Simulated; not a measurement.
# Cu2Al2O4, a composed functional: a self-consistent calculation at fixed positions

Program: an electronic-structure code (development build), plane waves with its own PAW datasets. The cell is strained, with displaced atoms. It was generated, and needn't be a real material.

## Input

Lengths are in Å, energies in eV and positions fractional. Keys for the starting density, mixing and convergence are left out.

```yaml
crystal:
  lattice:
    - [1.350764, 2.362719, 0.05005]
    - [-1.453859, 2.422241, 0.013205]
    - [0.145588, 0.144305, 11.943398]
  atoms:
    - { symbol: Cu, position: [0.387136, 0.259911, 0.248482] }
    - { symbol: Cu, position: [0.626365, 0.690012, 0.745196] }
    - { symbol: Al, position: [0.998643, 0.994589, 0.998804] }
    - { symbol: Al, position: [0.000291, 0.005258, 0.488444] }
    - { symbol: O, position: [0.298698, 0.315009, 0.089121] }
    - { symbol: O, position: [0.69383, 0.621898, 0.580315] }
    - { symbol: O, position: [0.341614, 0.410053, 0.40968] }
    - { symbol: O, position: [0.690982, 0.691735, 0.903816] }
kpoints:
  mp_grid: { grid: [5, 5, 1], shift: [0, 0, 0] }
magnetization:
  spin_polarized: false
scf:
  occupations: { method: fermi_dirac }
hamiltonian:
  pseudopotentials: { kind: paw }
  xc:
    exchange: hjs_pbesol
    correlation: pbesol
    exx: { coeff: 0.161, omega: 0.217 }
basis:
  ecutwfc: 420
```

## Result

The hybrid ran on the mesh above. Its free energy and density were then corrected to a 7×7×2 mesh, by adding the change that a PBEsol run showed between the two meshes.

- Free energy: -16498.0916 eV per cell, -2062.2615 eV per atom (its zero depends on the PAW datasets)
- Valence electrons: 68
- k-points at the start of the run: 13
- Spin: not polarised

Electrons near each atom are the smooth valence density's integral over a sphere (radii in Å: Cu 1.40, Al 1.40, O 0.95). The spheres may overlap, only waves up to 11 Å⁻¹ are summed, and the values aren't ionic charges.

| Atom | Electrons |
|---|---|
| Cu 1 | 18.68 |
| Cu 2 | 18.66 |
| Al 3 | 3.64 |
| Al 4 | 4.16 |
| O 5 | 5.83 |
| O 6 | 5.81 |
| O 7 | 5.90 |
| O 8 | 5.81 |

Long-wave Fourier components of the smooth valence density, as the integral over the cell of the density times exp(-iG·r), in electrons:

| h k l | d, Å | Re | Im |
|---|---|---|---|
| 0 0 1 | 11.937 | -0.68 | -0.25 |
| 0 0 2 | 5.969 | -21.5 | -0.59 |
| 0 0 3 | 3.979 | -0.42 | -0.17 |
| 0 0 4 | 2.984 | 18.9 | 1.27 |
| 0 1 0 | 2.464 | -14.4 | -0.23 |
| 0 1 -1 | 2.418 | 34.2 | 2.41 |
| 0 1 1 | 2.409 | -28.3 | -4.62 |
| 1 1 0 | 2.390 | -19.9 | -1.21 |
| 0 0 5 | 2.388 | -1.98 | 0.10 |
| 1 0 0 | 2.373 | -24.4 | 1.06 |
| 1 1 1 | 2.356 | 24.9 | 1.99 |
| 1 0 1 | 2.343 | -23.6 | 0.12 |
| 1 1 -1 | 2.332 | -31.3 | -1.42 |
| 1 0 -1 | 2.312 | 25.2 | -1.94 |

This state isn't known to be the ground state.
